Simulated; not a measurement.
# ErB2Os2, PBE: a self-consistent calculation at fixed positions

Program: an electronic-structure code (development build), plane waves with its own PAW datasets. The cell is a known structure type with other elements put in, then strained and with its atoms displaced. It was generated, and needn't be a real material.

## Input

Lengths are in Å, energies in eV and positions fractional. Keys for the starting density, mixing and convergence are left out.

```yaml
crystal:
  lattice:
    - [-0.014163, 3.856119, 0.039033]
    - [3.791308, -0.014163, 0.018275]
    - [1.8672, 1.87533, -4.453589]
  atoms:
    - { symbol: Er, position: [0.083198, 0.044688, 0.016414] }
    - { symbol: B, position: [0.329773, 0.347876, 0.231661] }
    - { symbol: B, position: [0.638252, 0.663644, 0.729166] }
    - { symbol: Os, position: [0.855122, 0.275495, 0.536035] }
    - { symbol: Os, position: [0.29689, 0.772799, 0.479811] }
kpoints:
  mp_grid: { grid: [5, 5, 4], shift: [0.5, 0.0, 0.5] }
magnetization:
  spin_polarized: false
scf:
  occupations: { method: fermi_dirac }
  lower_state_search: "off"
hamiltonian:
  pseudopotentials: { kind: paw }
  xc: pbe
basis:
  ecutwfc: 420
```

## Result

- Free energy: -35165.6575 eV per cell, -7033.1315 eV per atom (its zero depends on the PAW datasets)
- Energy extrapolated to zero smearing: -35165.3983 eV per cell
- Valence electrons: 60
- k-points at the start of the run: 50
- Spin: not polarised

Electrons near each atom are the smooth valence density's integral over a sphere (radii in Å: Er 1.40, B 1.15, Os 1.40). The spheres may overlap, only waves up to 11 Å⁻¹ are summed, and the values aren't ionic charges.

| Atom | Electrons |
|---|---|
| Er 1 | 20.37 |
| B 2 | 3.38 |
| B 3 | 3.15 |
| Os 4 | 15.62 |
| Os 5 | 15.44 |

Long-wave Fourier components of the smooth valence density, as its integral over the cell times exp(-iG·r), in electrons:

| h k l | d, Å | Re | Im |
|---|---|---|---|
| 0 0 1 | 4.481 | -6.39 | -0.67 |
| 1 0 0 | 3.568 | 15.4 | -10.1 |
| 1 0 1 | 3.516 | 3.77 | -6.31 |
| 0 1 0 | 3.504 | 13.3 | -4.38 |
| 0 1 1 | 3.479 | 15.7 | -6.99 |
| 1 -1 0 | 2.713 | 0.32 | 2.25 |
| 1 1 1 | 2.693 | -1.28 | -0.64 |
| 1 0 -1 | 2.385 | 12.5 | -4.94 |
| 0 1 -1 | 2.358 | 11.1 | -2.13 |
| 1 0 2 | 2.339 | 15.5 | -11.3 |
| 0 1 2 | 2.336 | 6.95 | -4.21 |
| 1 1 0 | 2.330 | 18.0 | -16.4 |
| 1 -1 -1 | 2.329 | 24.5 | -5.28 |
| 1 -1 1 | 2.314 | 22.5 | -8.52 |

This state isn't known to be the ground state.
